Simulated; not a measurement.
# ScH4Re8, BLYP: a self-consistent calculation at fixed positions

Program: an electronic-structure code (development build), plane waves with its own PAW datasets. The cell is a known structure type with other elements put in, then strained and with its atoms displaced. It was generated, and needn't be a real material.

## Input

Lengths are in Å, energies in eV and positions fractional. Keys for the starting density, mixing and convergence are left out.

```yaml
crystal:
  lattice:
    - [0.01641, 0.025217, 4.753531]
    - [4.339728, -4.270314, 2.369135]
    - [4.230844, 4.17784, -2.340697]
  atoms:
    - { symbol: Sc, position: [0.981188, 0.99171, 0.978409] }
    - { symbol: H, position: [0.507359, 0.003502, 0.504602] }
    - { symbol: H, position: [0.500111, 0.499659, 0.989633] }
    - { symbol: H, position: [0.992494, 0.044277, 0.478456] }
    - { symbol: H, position: [0.00247, 0.492572, 0.001182] }
    - { symbol: Re, position: [0.465354, 0.78541, 0.775151] }
    - { symbol: Re, position: [0.301885, 0.214355, 0.779427] }
    - { symbol: Re, position: [0.509838, 0.21057, 0.237373] }
    - { symbol: Re, position: [0.697694, 0.77471, 0.223647] }
    - { symbol: Re, position: [0.013833, 0.315869, 0.329641] }
    - { symbol: Re, position: [0.362229, 0.643681, 0.339941] }
    - { symbol: Re, position: [0.957602, 0.66437, 0.631133] }
    - { symbol: Re, position: [0.641122, 0.34249, 0.651154] }
kpoints:
  mp_grid: { grid: [4, 3, 3], shift: [0.0, 0.0, 0.0] }
magnetization:
  spin_polarized: false
scf:
  occupations: { method: tetrahedron }
  lower_state_search: "off"
hamiltonian:
  pseudopotentials: { kind: paw }
  xc: blyp
basis:
  ecutwfc: 420
```

## Result

- Free energy: -89336.8425 eV per cell, -6872.0648 eV per atom (its zero depends on the PAW datasets)
- Valence electrons: 135
- k-points at the start of the run: 19
- Spin: not polarised

Electrons near each atom are the smooth valence density's integral over a sphere (radii in Å: Sc 1.40, H 0.66, Re 1.40). The spheres may overlap, only waves up to 11 Å⁻¹ are summed, and the values aren't ionic charges.

| Atom | Electrons |
|---|---|
| Sc 1 | 9.77 |
| H 2 | 0.53 |
| H 3 | 0.52 |
| H 4 | 0.55 |
| H 5 | 0.50 |
| Re 6 | 13.79 |
| Re 7 | 13.81 |
| Re 8 | 13.93 |
| Re 9 | 13.92 |
| Re 10 | 13.79 |
| Re 11 | 13.85 |
| Re 12 | 13.78 |
| Re 13 | 13.84 |

Long-wave Fourier components of the smooth valence density, as its integral over the cell times exp(-iG·r), in electrons:

| h k l | d, Å | Re | Im |
|---|---|---|---|
| 0 1 0 | 6.091 | -6.52 | -0.94 |
| 0 0 1 | 5.960 | -12.3 | -1.15 |
| 0 1 1 | 4.284 | 18.3 | 2.42 |
| 0 1 -1 | 4.236 | 20.3 | -1.60 |
| 1 1 0 | 4.169 | -7.01 | -1.02 |
| 1 0 0 | 4.164 | -13.0 | 1.39 |
| 1 0 -1 | 4.144 | -6.68 | -1.44 |
| 1 1 -1 | 4.127 | -3.33 | -1.83 |
| 0 2 0 | 3.046 | -36.6 | -2.76 |
| 1 2 0 | 2.997 | 5.35 | 0.59 |
| 1 -1 -1 | 2.993 | -5.63 | 2.98 |
| 1 -1 0 | 2.992 | 5.75 | -0.16 |
| 0 0 2 | 2.980 | -33.8 | 1.91 |
| 1 1 1 | 2.979 | 2.28 | 0.73 |

This state isn't known to be the ground state.
